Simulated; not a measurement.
# Bi2IO4Lu, a composed functional: a self-consistent calculation at fixed positions

Program: an electronic-structure code (development build), plane waves with its own PAW datasets. The cell is strained, with displaced atoms. It was generated, and needn't be a real material.

## Input

Lengths are in Å, energies in eV and positions fractional. Keys for the starting density, mixing and convergence are left out.

```yaml
crystal:
  lattice:
    - [3.917742, -0.026649, 0.014804]
    - [-0.026649, 3.914993, -0.010411]
    - [0.036497, -0.025667, 9.674019]
  atoms:
    - { symbol: Bi, position: [0.496918, 0.459436, 0.721464] }
    - { symbol: Bi, position: [0.507685, 0.485364, 0.259935] }
    - { symbol: I, position: [0.958364, 0.007705, 0.495456] }
    - { symbol: O, position: [0.493454, 0.019582, 0.86257] }
    - { symbol: O, position: [0.053053, 0.532131, 0.851761] }
    - { symbol: O, position: [0.453755, 0.0026, 0.111556] }
    - { symbol: O, position: [0.041998, 0.509729, 0.136825] }
    - { symbol: Lu, position: [0.975032, 0.02911, 0.004295] }
kpoints:
  mp_grid: { grid: [4, 4, 1], shift: [0, 0, 0] }
magnetization:
  spin_polarized: false
scf:
  occupations: { method: fermi_dirac }
hamiltonian:
  pseudopotentials: { kind: paw }
  xc:
    exchange: pbe
    correlation: pbe
    exx: { coeff: 0.109, omega: 0.234 }
basis:
  ecutwfc: 420
```

## Result

The hybrid ran on the mesh above. Its free energy and density were then corrected to a 5×5×2 mesh, by adding the change that a PBE run showed between the two meshes.

- Free energy: -49316.1591 eV per cell, -6164.5199 eV per atom (its zero depends on the PAW datasets)
- Valence electrons: 96
- k-points at the start of the run: 10
- Spin: not polarised

Electrons near each atom are the smooth valence density's integral over a sphere (radii in Å: Bi 1.40, I 1.40, O 0.95, Lu 1.40). The spheres may overlap, only waves up to 11 Å⁻¹ are summed, and the values aren't ionic charges.

| Atom | Electrons |
|---|---|
| Bi 1 | 12.67 |
| Bi 2 | 12.60 |
| I 3 | 15.13 |
| O 4 | 5.63 |
| O 5 | 5.63 |
| O 6 | 5.67 |
| O 7 | 5.68 |
| Lu 8 | 22.93 |

Long-wave Fourier components of the smooth valence density, as its integral over the cell times exp(-iG·r), in electrons:

| h k l | d, Å | Re | Im |
|---|---|---|---|
| 0 0 1 | 9.674 | 20.1 | -0.28 |
| 0 0 2 | 4.837 | 10.7 | -2.98 |
| 1 0 0 | 3.917 | 11.3 | 1.81 |
| 0 1 0 | 3.915 | 12.3 | -6.89 |
| 1 0 1 | 3.640 | 9.11 | -4.48 |
| 0 1 -1 | 3.635 | 8.93 | -2.02 |
| 0 1 1 | 3.622 | 11.2 | -2.15 |
| 1 0 -1 | 3.622 | 8.44 | -1.87 |
| 0 0 3 | 3.225 | -1.91 | -3.85 |
| 1 0 2 | 3.055 | 39.5 | 6.57 |
| 0 1 -2 | 3.051 | 45.3 | -2.94 |
| 0 1 2 | 3.035 | 43.4 | 0.26 |
| 1 0 -2 | 3.033 | 41.2 | 4.43 |
| 1 -1 0 | 2.788 | 21.9 | 5.09 |

This state isn't known to be the ground state.
